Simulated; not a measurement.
# Se8As2Cu6, a composed functional: a self-consistent calculation at fixed positions

Program: an electronic-structure code (development build), plane waves with its own PAW datasets. The cell is a known structure type with other elements put in, at an estimated volume. It was generated, and needn't be a real material.

## Input

Lengths are in Å, energies in eV and positions fractional. Keys for the starting density, mixing and convergence are left out.

```yaml
crystal:
  lattice:
    - [7.658344, 0.0, 0.0]
    - [0.0, 6.632913, 0.0]
    - [0.0, 0.0, 6.354881]
  atoms:
    - { symbol: Se, position: [0.5, 0.68351, 0.64934] }
    - { symbol: Se, position: [0.0, 0.31649, 0.14934] }
    - { symbol: As, position: [0.5, 0.67577, 0.00079] }
    - { symbol: As, position: [0.0, 0.32423, 0.50079] }
    - { symbol: Se, position: [0.5, 0.36266, 0.12443] }
    - { symbol: Se, position: [0.0, 0.63734, 0.62443] }
    - { symbol: Cu, position: [0.25567, 0.18008, 0.98917] }
    - { symbol: Cu, position: [0.24433, 0.81992, 0.48917] }
    - { symbol: Cu, position: [0.74433, 0.18008, 0.98917] }
    - { symbol: Cu, position: [0.75567, 0.81992, 0.48917] }
    - { symbol: Se, position: [0.23839, 0.16421, 0.61509] }
    - { symbol: Se, position: [0.26161, 0.83579, 0.11509] }
    - { symbol: Se, position: [0.76161, 0.16421, 0.61509] }
    - { symbol: Se, position: [0.73839, 0.83579, 0.11509] }
    - { symbol: Cu, position: [0.5, 0.35175, 0.50364] }
    - { symbol: Cu, position: [0.0, 0.64825, 0.00364] }
kpoints:
  mp_grid: { grid: [3, 3, 3], shift: [0.5, 0.5, 0.5] }
magnetization:
  spin_polarized: false
scf:
  occupations: { method: fermi_dirac }
  lower_state_search: "off"
hamiltonian:
  pseudopotentials: { kind: paw }
  xc: { exchange: r2scan, correlation: pbe }
basis:
  ecutwfc: 500
```

## Result

- Free energy: -93334.6945 eV per cell, -5833.4184 eV per atom (its zero depends on the PAW datasets)
- Energy extrapolated to zero smearing: -93334.6937 eV per cell
- Valence electrons: 272
- k-points at the start of the run: 8
- Spin: not polarised

Electrons near each atom are the smooth valence density's integral over a sphere (radii in Å: Se 1.40, As 1.40, Cu 1.40). The spheres may overlap, only waves up to 11 Å⁻¹ are summed, and the values aren't ionic charges.

| Atom | Electrons |
|---|---|
| Se 1 | 15.37 |
| Se 2 | 15.37 |
| As 3 | 14.70 |
| As 4 | 14.70 |
| Se 5 | 15.35 |
| Se 6 | 15.35 |
| Cu 7 | 18.66 |
| Cu 8 | 18.66 |
| Cu 9 | 18.66 |
| Cu 10 | 18.66 |
| Se 11 | 15.32 |
| Se 12 | 15.32 |
| Se 13 | 15.32 |
| Se 14 | 15.32 |
| Cu 15 | 18.58 |
| Cu 16 | 18.58 |

Long-wave Fourier components of the smooth valence density, as its integral over the cell times exp(-iG·r), in electrons:

| h k l | d, Å | Re | Im |
|---|---|---|---|
| 0 1 0 | 6.633 | -3.95 | 0.00 |
| 1 1 0 | 5.014 | 0.00 | -0.44 |
| 1 -1 0 | 5.014 | 0.00 | 0.44 |
| 1 0 1 | 4.890 | 0.48 | -0.95 |
| 1 0 -1 | 4.890 | 0.48 | 0.95 |
| 0 1 1 | 4.589 | 1.15 | -6.40 |
| 0 1 -1 | 4.589 | -1.15 | -6.40 |
| 1 1 1 | 3.936 | -5.73 | -1.64 |
| 1 1 -1 | 3.936 | -5.73 | 1.64 |
| 1 -1 1 | 3.936 | -5.73 | -1.64 |
| 1 -1 -1 | 3.936 | -5.73 | 1.64 |
| 2 0 0 | 3.829 | -8.86 | 0.00 |
| 0 2 0 | 3.317 | -101 | 0.00 |
| 2 1 0 | 3.316 | -101 | 0.00 |

This state isn't known to be the ground state.
